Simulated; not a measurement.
# Dy2Te2, r2SCAN: a self-consistent calculation at fixed positions

Program: an electronic-structure code (development build), plane waves with its own PAW datasets. The cell is a known structure type with other elements put in, at an estimated volume. It was generated, and needn't be a real material.

## Input

Lengths are in Å, energies in eV and positions fractional. Keys for the starting density, mixing and convergence are left out.

```yaml
crystal:
  lattice:
    - [6.49726674, 3.24863337, 3.24863337]
    - [3.24863337, 6.49726674, 3.24863337]
    - [3.24863337, 3.24863337, 6.49726674]
  atoms:
    - { symbol: Dy, position: [0.0, 0.0, 0.0], spin: 4.0 }
    - { symbol: Dy, position: [0.5, 0.5, 0.5], spin: 4.0 }
    - { symbol: Te, position: [0.25, 0.25, 0.25] }
    - { symbol: Te, position: [0.75, 0.75, 0.75] }
kpoints:
  mp_grid: { grid: [5, 5, 5], shift: [0.5, 0.5, 0.5] }
magnetization:
  spin_polarized: true
scf:
  occupations: { method: gaussian, width: 0.0121 }
hamiltonian:
  pseudopotentials: { kind: paw }
  xc: r2scan
basis:
  ecutwfc: 500
```

## Result

- Free energy: -35233.0387 eV per cell, -8808.2597 eV per atom (its zero depends on the PAW datasets)
- Energy extrapolated to zero smearing: -35233.0383 eV per cell
- Valence electrons: 72
- k-points at the start of the run: 63 (the crystal's symmetry wasn't imposed)
- Spin: collinear
- Total spin moment of the cell: about 8.5 μB

Electrons near each atom are the smooth valence density's integral over a sphere (radii in Å: Dy 1.40, Te 1.40). The spheres may overlap, only waves up to 11 Å⁻¹ are summed, and the values aren't ionic charges. The spin moments are the program's own, from other spheres that don't overlap.

| Atom | Electrons | Spin moment, μB |
|---|---|---|
| Dy 1 | 17.75 | 4.30 |
| Dy 2 | 17.75 | 4.30 |
| Te 3 | 14.26 | -0.03 |
| Te 4 | 14.26 | -0.03 |

Long-wave Fourier components of the smooth valence density, as its integral over the cell times exp(-iG·r), in electrons:

| h k l | d, Å | Re | Im |
|---|---|---|---|
| 1 0 1 | 3.751 | 6.53 | 0.00 |
| 1 1 0 | 3.751 | 6.53 | 0.00 |
| 2 2 2 | 3.751 | 6.54 | 0.00 |
| 0 1 1 | 3.751 | 6.55 | 0.00 |
| 1 1 2 | 3.249 | 46.9 | 0.00 |
| 1 2 1 | 3.249 | 46.9 | 0.00 |
| 2 1 1 | 3.249 | 46.9 | 0.00 |
| 0 1 -1 | 2.297 | 34.6 | 0.00 |
| 1 0 -1 | 2.297 | 34.6 | 0.00 |
| 1 -1 0 | 2.297 | 34.6 | 0.00 |
| 3 2 3 | 2.297 | 34.6 | 0.00 |
| 3 3 2 | 2.297 | 34.6 | 0.00 |
| 2 3 3 | 2.297 | 34.6 | 0.00 |
| 2 1 3 | 1.959 | 5.68 | 0.00 |

A later search on this cell and these settings reached a state 3.1 meV per atom lower, so the state above isn't the ground state. An open f shell has many self-consistent states, and a run often ends in a higher one.
